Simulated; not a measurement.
# Tb2Ge2, PBE: a self-consistent calculation at fixed positions

Program: an electronic-structure code (development build), plane waves with its own PAW datasets. The cell is strained, with displaced atoms. It was generated, and needn't be a real material.

## Input

Lengths are in Å, energies in eV and positions fractional. Keys for the starting density, mixing and convergence are left out.

```yaml
crystal:
  lattice:
    - [4.27048, -0.005283, -0.030153]
    - [2.141826, -5.248053, -0.035152]
    - [0.027611, -0.014747, -3.921919]
  atoms:
    - { symbol: Tb, position: [0.145269, 0.721593, 0.726001] }
    - { symbol: Tb, position: [0.851847, 0.29805, 0.254537] }
    - { symbol: Ge, position: [0.429806, 0.153308, 0.742722] }
    - { symbol: Ge, position: [0.582248, 0.834224, 0.258885] }
kpoints:
  mp_grid: { grid: [5, 4, 5], shift: [0.0, 0.5, 0.5] }
magnetization:
  spin_polarized: false
scf:
  occupations: { method: fermi_dirac }
  lower_state_search: "off"
hamiltonian:
  pseudopotentials: { kind: paw }
  xc: pbe
basis:
  ecutwfc: 420
```

## Result

- Free energy: -28470.3711 eV per cell, -7117.5928 eV per atom (its zero depends on the PAW datasets)
- Energy extrapolated to zero smearing: -28469.5729 eV per cell
- Valence electrons: 66
- k-points at the start of the run: 50
- Spin: not polarised

Electrons near each atom are the smooth valence density's integral over a sphere (radii in Å: Tb 1.40, Ge 1.40). The spheres may overlap, only waves up to 11 Å⁻¹ are summed, and the values aren't ionic charges.

| Atom | Electrons |
|---|---|
| Tb 1 | 16.95 |
| Tb 2 | 16.93 |
| Ge 3 | 13.12 |
| Ge 4 | 13.16 |

Long-wave Fourier components of the smooth valence density, as its integral over the cell times exp(-iG·r), in electrons:

| h k l | d, Å | Re | Im |
|---|---|---|---|
| 0 1 0 | 5.245 | 5.65 | 0.99 |
| 1 1 0 | 3.958 | -1.70 | -0.96 |
| 1 0 0 | 3.952 | -2.86 | 0.90 |
| 0 0 1 | 3.921 | -3.62 | -0.14 |
| 0 1 1 | 3.152 | -6.49 | 0.58 |
| 0 1 -1 | 3.130 | 6.21 | -3.71 |
| 1 1 1 | 2.808 | -26.8 | -0.12 |
| 1 0 1 | 2.798 | 25.6 | 0.73 |
| 1 0 -1 | 2.769 | -26.1 | 1.21 |
| 1 1 -1 | 2.764 | 25.5 | -1.70 |
| 1 2 0 | 2.709 | -20.0 | 2.18 |
| 1 -1 0 | 2.702 | -21.1 | -1.27 |
| 0 2 0 | 2.623 | -26.0 | 1.67 |
| 1 2 1 | 2.244 | -21.9 | -0.23 |

This state isn't known to be the ground state.
